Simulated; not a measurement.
# Au4, PBE: a self-consistent calculation at fixed positions

Program: an electronic-structure code (development build), plane waves with its own PAW datasets. The cell is strained, with displaced atoms. It was generated, and needn't be a real material.

## Input

Lengths are in Å, energies in eV and positions fractional. Keys for the starting density, mixing and convergence are left out.

```yaml
crystal:
  lattice:
    - [-4.193672, -0.001018, -0.011315]
    - [0.011315, 0.009374, 4.182201]
    - [2.103512, 4.188825, 2.106132]
  atoms:
    - { symbol: Au, position: [0.990542, 0.922676, 0.048467] }
    - { symbol: Au, position: [0.465188, 0.606361, 0.02398] }
    - { symbol: Au, position: [0.715969, 0.709784, 0.459892] }
    - { symbol: Au, position: [0.292563, 0.292978, 0.538314] }
kpoints:
  mp_grid: { grid: [5, 5, 4], shift: [0.0, 0.0, 0.0] }
magnetization:
  spin_polarized: false
scf:
  occupations: { method: fermi_dirac, width: 0.0377 }
  lower_state_search: "off"
hamiltonian:
  pseudopotentials: { kind: paw }
  xc: pbe
basis:
  ecutwfc: 420
```

## Result

- Free energy: -52594.0775 eV per cell, -13148.5194 eV per atom (its zero depends on the PAW datasets)
- Energy extrapolated to zero smearing: -52594.0725 eV per cell
- Valence electrons: 76
- k-points at the start of the run: 51
- Spin: not polarised

Electrons near each atom are the smooth valence density's integral over a sphere (radii in Å: Au 1.40). The spheres may overlap, only waves up to 11 Å⁻¹ are summed, and the values aren't ionic charges.

| Atom | Electrons |
|---|---|
| Au 1 | 18.07 |
| Au 2 | 18.24 |
| Au 3 | 18.18 |
| Au 4 | 17.95 |

Long-wave Fourier components of the smooth valence density, as its integral over the cell times exp(-iG·r), in electrons:

| h k l | d, Å | Re | Im |
|---|---|---|---|
| 0 0 1 | 4.184 | 0.04 | -6.75 |
| 1 0 -1 | 3.750 | -0.12 | -0.05 |
| 1 0 0 | 3.748 | -6.26 | -2.00 |
| 0 1 1 | 3.748 | 17.6 | 12.5 |
| 0 1 0 | 3.734 | -5.74 | 15.0 |
| 1 -1 -1 | 2.969 | -4.97 | 9.11 |
| 1 1 0 | 2.953 | 0.03 | 1.69 |
| 1 -1 -2 | 2.425 | 28.9 | 9.87 |
| 1 -1 0 | 2.417 | 32.9 | 3.02 |
| 1 1 1 | 2.416 | 30.3 | -3.44 |
| 1 1 -1 | 2.409 | 32.9 | 3.48 |
| 0 1 2 | 2.325 | -8.40 | 6.24 |
| 1 0 -2 | 2.323 | 3.70 | 0.90 |
| 1 0 1 | 2.322 | 8.07 | -2.91 |

This state isn't known to be the ground state.
